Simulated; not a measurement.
# Zn4Lu, r2SCAN: a self-consistent calculation at fixed positions

Program: an electronic-structure code (development build), plane waves with its own PAW datasets. The cell is a known structure type with other elements put in, then strained and with its atoms displaced. It was generated, and needn't be a real material.

## Input

Lengths are in Å, energies in eV and positions fractional. Keys for the starting density, mixing and convergence are left out.

```yaml
crystal:
  lattice:
    - [-0.151683, -0.014658, 3.814596]
    - [2.946775, -2.918898, 1.797404]
    - [3.198257, 3.018698, -2.040703]
  atoms:
    - { symbol: Zn, position: [0.360308, 0.848089, 0.600647] }
    - { symbol: Zn, position: [0.22286, 0.411582, 0.820393] }
    - { symbol: Zn, position: [0.550386, 0.186082, 0.367404] }
    - { symbol: Zn, position: [0.829249, 0.610986, 0.235402] }
    - { symbol: Lu, position: [0.001708, 0.956301, 0.01202] }
kpoints:
  mp_grid: { grid: [6, 4, 4], shift: [0.0, 0.5, 0.0] }
magnetization:
  spin_polarized: false
scf:
  occupations: { method: fermi_dirac }
  lower_state_search: "off"
hamiltonian:
  pseudopotentials: { kind: paw }
  xc: r2scan
basis:
  ecutwfc: 500
```

## Result

- Free energy: -28044.5751 eV per cell, -5608.9150 eV per atom (its zero depends on the PAW datasets)
- Energy extrapolated to zero smearing: -28044.5406 eV per cell
- Valence electrons: 73
- k-points at the start of the run: 48
- Spin: not polarised

Electrons near each atom are the smooth valence density's integral over a sphere (radii in Å: Zn 1.40, Lu 1.40). The spheres may overlap, only waves up to 11 Å⁻¹ are summed, and the values aren't ionic charges.

| Atom | Electrons |
|---|---|
| Zn 1 | 11.75 |
| Zn 2 | 11.66 |
| Zn 3 | 11.72 |
| Zn 4 | 11.75 |
| Lu 5 | 23.50 |

Long-wave Fourier components of the smooth valence density, as its integral over the cell times exp(-iG·r), in electrons:

| h k l | d, Å | Re | Im |
|---|---|---|---|
| 0 0 1 | 4.329 | 10.9 | -3.96 |
| 0 1 0 | 4.190 | 13.1 | 5.64 |
| 1 0 -1 | 3.354 | 7.69 | 1.79 |
| 1 1 -1 | 3.210 | 9.91 | 4.69 |
| 1 0 0 | 3.193 | 9.59 | -5.16 |
| 1 1 0 | 3.124 | 4.67 | 8.17 |
| 0 1 1 | 3.064 | 6.73 | 2.08 |
| 0 1 -1 | 2.960 | 6.70 | 3.77 |
| 1 0 -2 | 2.316 | 10.1 | 0.51 |
| 1 -1 -1 | 2.267 | 40.7 | 2.08 |
| 1 1 -2 | 2.245 | 40.5 | 6.80 |
| 1 -1 0 | 2.195 | 5.73 | -8.88 |
| 0 0 2 | 2.164 | 3.84 | 2.26 |
| 1 0 1 | 2.162 | 38.6 | -0.68 |

This state isn't known to be the ground state.
